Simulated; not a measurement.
# Sr8O8, PBE +U: a self-consistent calculation at fixed positions

Program: an electronic-structure code (development build), plane waves with its own PAW datasets. The cell is a crystal's, with a point defect. It was generated, and needn't be a real material.

## Input

Lengths are in Å, energies in eV and positions fractional. Keys for the starting density, mixing and convergence are left out.

```yaml
crystal:
  lattice:
    - [0.0, 5.10968041, 5.10968041]
    - [5.10968041, 0.0, 5.10968041]
    - [5.10968041, 5.10968041, 0.0]
  atoms:
    - { symbol: Sr, position: [0.0, 0.0, 0.0] }
    - { symbol: Sr, position: [0.00747306, 0.00747306, 0.49252694] }
    - { symbol: Sr, position: [0.00747306, 0.49252694, 0.00747306] }
    - { symbol: Sr, position: [0.00747306, 0.49252694, 0.49252694] }
    - { symbol: Sr, position: [0.49252694, 0.00747306, 0.00747306] }
    - { symbol: Sr, position: [0.49252694, 0.00747306, 0.49252694] }
    - { symbol: Sr, position: [0.49252694, 0.49252694, 0.00747306] }
    - { symbol: Sr, position: [0.5, 0.5, 0.5] }
    - { symbol: O, position: [0.25, 0.25, 0.25] }
    - { symbol: O, position: [0.25, 0.25, 0.75] }
    - { symbol: O, position: [0.25, 0.75, 0.25] }
    - { symbol: O, position: [0.25, 0.75, 0.75] }
    - { symbol: O, position: [0.75, 0.25, 0.25] }
    - { symbol: O, position: [0.75, 0.25, 0.75] }
    - { symbol: O, position: [0.75, 0.75, 0.25] }
    - { symbol: O, position: [0.75, 0.75, 0.75], spin: 1.0 }
kpoints:
  mp_grid: { grid: [3, 3, 3], shift: [0.0, 0.0, 0.0] }
magnetization:
  spin_polarized: true
scf:
  occupations: { method: fermi_dirac }
hamiltonian:
  pseudopotentials: { kind: paw }
  xc: pbe
  hubbard:
    projectors: all-electron-ortho-atomic
    sites: [{ species: O, l: p, u_eff: 8.6 }]
basis:
  ecutwfc: 420
total_charge: 1
```

## Result

- Free energy: -32909.6973 eV per cell, -2056.8561 eV per atom (its zero depends on the PAW datasets)
- Energy extrapolated to zero smearing: -32909.6973 eV per cell
- Valence electrons: 127
- k-points at the start of the run: 14 (the crystal's symmetry wasn't imposed)
- Spin: collinear
- Total spin moment of the cell: about 1.0 μB

Electrons near each atom are the smooth valence density's integral over a sphere (radii in Å: Sr 1.40, O 0.95). The spheres may overlap, only waves up to 11 Å⁻¹ are summed, and the values aren't ionic charges. The spin moments are the program's own, from other spheres that don't overlap.

| Atom | Electrons | Spin moment, μB |
|---|---|---|
| Sr 1 | 8.10 | 0.00 |
| Sr 2 | 8.10 | 0.00 |
| Sr 3 | 8.10 | 0.00 |
| Sr 4 | 8.10 | 0.00 |
| Sr 5 | 8.10 | 0.00 |
| Sr 6 | 8.10 | 0.00 |
| Sr 7 | 8.10 | 0.00 |
| Sr 8 | 8.10 | 0.00 |
| O 9 | 5.79 | 0.01 |
| O 10 | 5.75 | 0.00 |
| O 11 | 5.75 | 0.00 |
| O 12 | 5.75 | 0.00 |
| O 13 | 5.75 | 0.00 |
| O 14 | 5.75 | 0.00 |
| O 15 | 5.75 | 0.00 |
| O 16 | 5.48 | 0.90 |

Long-wave Fourier components of the smooth valence density, as its integral over the cell times exp(-iG·r), in electrons:

| h k l | d, Å | Re | Im |
|---|---|---|---|
| 0 0 1 | 5.900 | 0.00 | -2.51 |
| 0 1 0 | 5.900 | 0.00 | -2.46 |
| 1 0 0 | 5.900 | 0.00 | -2.46 |
| 1 1 1 | 5.900 | 0.00 | 2.51 |
| 0 1 1 | 5.110 | 0.41 | 0.00 |
| 1 0 1 | 5.110 | 0.41 | 0.00 |
| 1 1 0 | 5.110 | 0.48 | 0.00 |
| 0 1 -1 | 3.613 | -0.26 | 0.00 |
| 1 0 -1 | 3.613 | -0.26 | 0.00 |
| 1 1 2 | 3.613 | -0.31 | 0.00 |
| 1 2 1 | 3.613 | -0.26 | 0.00 |
| 1 -1 0 | 3.613 | -0.07 | 0.00 |
| 2 1 1 | 3.613 | -0.26 | 0.00 |
| 0 1 2 | 3.081 | 0.00 | -0.11 |

This state isn't known to be the ground state.
